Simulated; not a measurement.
# Sr4Cu2O6, r2SCAN +U: a self-consistent calculation at fixed positions

Program: an electronic-structure code (development build), plane waves with its own PAW datasets. The cell matches entry 2002247 of the Crystallography Open Database, at 1.016 times its volume per atom.

## Input

Lengths are in Å, energies in eV and positions fractional. Keys for the starting density, mixing and convergence are left out.

```yaml
crystal:
  lattice:
    - [0.0, 3.93279746, 0.0]
    - [6.37772677, -1.96639873, 1.7517637]
    - [-12.75545353, 0.0, 3.50352739]
  atoms:
    - { symbol: Sr, position: [0.1762, 0.3524, 0.3238] }
    - { symbol: Sr, position: [0.6762, 0.3524, 0.8238] }
    - { symbol: Sr, position: [0.3238, 0.6476, 0.1762] }
    - { symbol: Sr, position: [0.8238, 0.6476, 0.6762] }
    - { symbol: Cu, position: [0.0, 0.0, 0.5], spin: 1.0 }
    - { symbol: Cu, position: [0.5, 0.0, 0.0], spin: -1.0 }
    - { symbol: O, position: [0.077, 0.154, 0.423] }
    - { symbol: O, position: [0.577, 0.154, 0.923] }
    - { symbol: O, position: [0.423, 0.846, 0.077] }
    - { symbol: O, position: [0.923, 0.846, 0.577] }
    - { symbol: O, position: [0.0, 0.0, 0.0] }
    - { symbol: O, position: [0.5, 0.0, 0.5] }
kpoints:
  mp_grid: { grid: [5, 5, 3], shift: [0.0, 0.0, 0.0] }
magnetization:
  spin_polarized: true
scf:
  occupations: { method: fermi_dirac, width: 0.0594 }
hamiltonian:
  pseudopotentials: { kind: paw }
  xc: r2scan
  hubbard:
    projectors: all-electron-ortho-atomic
    sites: [{ species: Cu, l: d, u_eff: 3.43 }]
basis:
  ecutwfc: 500
```

## Result

- Free energy: -30905.0021 eV per cell, -2575.4168 eV per atom (its zero depends on the PAW datasets)
- Energy extrapolated to zero smearing: -30904.9980 eV per cell
- Valence electrons: 114
- k-points at the start of the run: 24
- Spin: collinear
- Total spin moment of the cell: about 0.0 μB

Electrons near each atom are the smooth valence density's integral over a sphere (radii in Å: Sr 1.40, Cu 1.40, O 0.95). The spheres may overlap, only waves up to 11 Å⁻¹ are summed, and the values aren't ionic charges. The spin moments are the program's own, from other spheres that don't overlap.

| Atom | Electrons | Spin moment, μB |
|---|---|---|
| Sr 1 | 8.13 | 0.00 |
| Sr 2 | 8.13 | 0.00 |
| Sr 3 | 8.13 | 0.00 |
| Sr 4 | 8.13 | 0.00 |
| Cu 5 | 19.00 | 0.64 |
| Cu 6 | 19.00 | -0.64 |
| O 7 | 5.67 | 0.10 |
| O 8 | 5.67 | -0.10 |
| O 9 | 5.67 | -0.10 |
| O 10 | 5.67 | 0.10 |
| O 11 | 5.72 | -0.15 |
| O 12 | 5.72 | 0.15 |

Long-wave Fourier components of the smooth valence density, as its integral over the cell times exp(-iG·r), in electrons:

| h k l | d, Å | Re | Im |
|---|---|---|---|
| 0 1 -2 | 6.378 | 29.5 | 0.00 |
| 1 0 -1 | 3.758 | -18.7 | 0.00 |
| 1 -1 1 | 3.758 | -18.7 | 0.00 |
| 0 1 0 | 3.378 | 38.5 | 0.00 |
| 0 0 2 | 3.378 | 38.5 | 0.00 |
| 0 2 -4 | 3.189 | 7.74 | 0.00 |
| 1 1 -3 | 2.887 | -18.7 | 0.00 |
| 1 -2 3 | 2.887 | -18.7 | 0.00 |
| 0 2 -2 | 2.704 | 34.8 | 0.00 |
| 0 1 -4 | 2.704 | 34.8 | 0.00 |
| 1 0 1 | 2.616 | -50.9 | 0.00 |
| 1 -1 -1 | 2.616 | -50.9 | 0.00 |
| 1 1 -1 | 2.420 | -8.83 | 0.00 |
| 1 -2 1 | 2.420 | -8.83 | 0.00 |

This state isn't known to be the ground state.
